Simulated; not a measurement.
# Na4O6Pb4, PBE: a self-consistent calculation at fixed positions

Program: an electronic-structure code (development build), plane waves with its own PAW datasets. The cell is a known structure type with other elements put in, at an estimated volume, with no exact symmetry. It was generated, and needn't be a real material.

## Input

Lengths are in Å, energies in eV and positions fractional. Keys for the starting density, mixing and convergence are left out.

```yaml
crystal:
  lattice:
    - [-3.97867821, 3.96157369, 3.97000425]
    - [3.96530019, -3.96327153, 3.95832307]
    - [3.97591836, 3.96051167, -3.97170109]
  atoms:
    - { symbol: Na, position: [0.037078, 0.043445, 0.042972] }
    - { symbol: Na, position: [0.510046, 0.004214, 0.454639] }
    - { symbol: Na, position: [0.454117, 0.497478, 0.990093] }
    - { symbol: Na, position: [0.992926, 0.443366, 0.50047] }
    - { symbol: O, position: [0.247313, 0.542481, 0.286924] }
    - { symbol: O, position: [0.747385, 0.950599, 0.196649] }
    - { symbol: O, position: [0.293017, 0.253856, 0.545598] }
    - { symbol: O, position: [0.206273, 0.746696, 0.961135] }
    - { symbol: O, position: [0.54157, 0.279126, 0.244066] }
    - { symbol: O, position: [0.96759, 0.218366, 0.754728] }
    - { symbol: Pb, position: [0.518745, 0.521066, 0.523393] }
    - { symbol: Pb, position: [0.492869, 0.99361, 0.982535] }
    - { symbol: Pb, position: [0.987864, 0.505182, 0.002331] }
    - { symbol: Pb, position: [0.998742, 0.988043, 0.50715] }
kpoints:
  mp_grid: { grid: [3, 3, 3], shift: [0.0, 0.0, 0.0] }
magnetization:
  spin_polarized: false
scf:
  occupations: { method: fermi_dirac, width: 0.0675 }
hamiltonian:
  pseudopotentials: { kind: paw }
  xc: pbe
basis:
  ecutwfc: 420
```

## Result

- Free energy: -56975.7883 eV per cell, -4069.6992 eV per atom (its zero depends on the PAW datasets)
- Energy extrapolated to zero smearing: -56975.7883 eV per cell
- Valence electrons: 128
- k-points at the start of the run: 14
- Spin: not polarised

Electrons near each atom are the smooth valence density's integral over a sphere (radii in Å: Na 1.40, O 0.95, Pb 1.40). The spheres may overlap, only waves up to 11 Å⁻¹ are summed, and the values aren't ionic charges.

| Atom | Electrons |
|---|---|
| Na 1 | 8.22 |
| Na 2 | 8.22 |
| Na 3 | 8.23 |
| Na 4 | 8.23 |
| O 5 | 5.70 |
| O 6 | 5.70 |
| O 7 | 5.70 |
| O 8 | 5.75 |
| O 9 | 5.70 |
| O 10 | 5.73 |
| Pb 11 | 12.26 |
| Pb 12 | 12.46 |
| Pb 13 | 12.47 |
| Pb 14 | 12.34 |

Long-wave Fourier components of the smooth valence density, as its integral over the cell times exp(-iG·r), in electrons:

| h k l | d, Å | Re | Im |
|---|---|---|---|
| 1 0 -1 | 5.620 | -0.47 | -10.7 |
| 1 -1 0 | 5.611 | -0.29 | 11.2 |
| 0 0 1 | 5.606 | 1.12 | -8.37 |
| 0 1 -1 | 5.605 | -0.32 | 12.1 |
| 1 0 0 | 5.603 | 0.27 | -9.62 |
| 0 1 0 | 5.601 | 0.03 | -9.86 |
| 1 -1 -1 | 3.971 | -18.3 | -2.41 |
| 1 1 -1 | 3.964 | -19.2 | 0.28 |
| 1 -1 1 | 3.961 | -18.5 | 1.55 |
| 2 -1 -1 | 3.244 | -3.88 | 8.56 |
| 1 0 -2 | 3.243 | -3.40 | -4.43 |
| 1 1 -2 | 3.241 | -3.02 | -5.95 |
| 2 0 -1 | 3.241 | 3.85 | -6.38 |
| 2 -1 0 | 3.238 | -2.73 | 7.17 |

This state isn't known to be the ground state.
